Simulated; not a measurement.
# Ce4Bi2O4, PBE: a self-consistent calculation at fixed positions

Program: an electronic-structure code (development build), plane waves with its own PAW datasets. The cell matches entry 2106025 of the Crystallography Open Database, at 1.014 times its volume per atom.

## Input

Lengths are in Å, energies in eV and positions fractional. Keys for the starting density, mixing and convergence are left out.

```yaml
crystal:
  lattice:
    - [2.026614, 6.079841, -6.900735]
    - [4.053227, 0.0, 0.0]
    - [-2.026614, 2.026613, 6.900735]
  atoms:
    - { symbol: Ce, position: [0.328, 0.344, 0.016], spin: 1.0 }
    - { symbol: Ce, position: [0.828, 0.344, 0.516], spin: 1.0 }
    - { symbol: Ce, position: [0.172, 0.656, 0.484], spin: 1.0 }
    - { symbol: Ce, position: [0.672, 0.656, 0.984], spin: 1.0 }
    - { symbol: Bi, position: [0.0, 0.0, 0.0] }
    - { symbol: Bi, position: [0.5, 0.0, 0.5] }
    - { symbol: O, position: [0.375, 0.75, 0.875] }
    - { symbol: O, position: [0.875, 0.75, 0.375] }
    - { symbol: O, position: [0.125, 0.25, 0.625] }
    - { symbol: O, position: [0.625, 0.25, 0.125] }
kpoints:
  mp_grid: { grid: [3, 5, 3], shift: [0.5, 0.0, 0.0] }
magnetization:
  spin_polarized: true
scf:
  occupations: { method: fermi_dirac }
hamiltonian:
  pseudopotentials: { kind: paw }
  xc: pbe
basis:
  ecutwfc: 420
```

## Result

- Free energy: -53381.1404 eV per cell, -5338.1140 eV per atom (its zero depends on the PAW datasets)
- Energy extrapolated to zero smearing: -53380.7816 eV per cell
- Valence electrons: 102
- k-points at the start of the run: 23
- Spin: collinear
- Total spin moment of the cell: about 2.7 μB

Electrons near each atom are the smooth valence density's integral over a sphere (radii in Å: Ce 1.40, Bi 1.40, O 0.95). The spheres may overlap, only waves up to 11 Å⁻¹ are summed, and the values aren't ionic charges. The spin moments are the program's own, from other spheres that don't overlap.

| Atom | Electrons | Spin moment, μB |
|---|---|---|
| Ce 1 | 9.30 | 0.65 |
| Ce 2 | 9.30 | 0.65 |
| Ce 3 | 9.30 | 0.65 |
| Ce 4 | 9.30 | 0.65 |
| Bi 5 | 12.92 | -0.03 |
| Bi 6 | 12.92 | -0.03 |
| O 7 | 5.66 | -0.03 |
| O 8 | 5.66 | -0.03 |
| O 9 | 5.66 | -0.03 |
| O 10 | 5.66 | -0.03 |

Long-wave Fourier components of the smooth valence density, as its integral over the cell times exp(-iG·r), in electrons:

| h k l | d, Å | Re | Im |
|---|---|---|---|
| 1 0 -1 | 6.901 | -11.4 | 0.00 |
| 2 0 0 | 3.889 | 5.67 | 0.00 |
| 0 1 0 | 3.889 | 5.68 | 0.00 |
| 1 1 -1 | 3.889 | 5.68 | 0.00 |
| 1 0 1 | 3.889 | 5.67 | 0.00 |
| 2 0 -2 | 3.450 | 21.8 | 0.00 |
| 3 0 -1 | 3.041 | 34.4 | 0.00 |
| 2 1 -2 | 3.041 | 34.4 | 0.00 |
| 1 -1 -1 | 3.041 | 34.4 | 0.00 |
| 0 0 2 | 3.041 | 34.4 | 0.00 |
| 1 -1 1 | 2.866 | 14.3 | 0.00 |
| 2 1 0 | 2.866 | 14.3 | 0.00 |
| 2 -1 0 | 2.647 | 24.5 | 0.00 |
| 3 1 -1 | 2.647 | 24.5 | 0.00 |

This state isn't known to be the ground state. An open f shell has many self-consistent states, and a run often ends in a higher one.
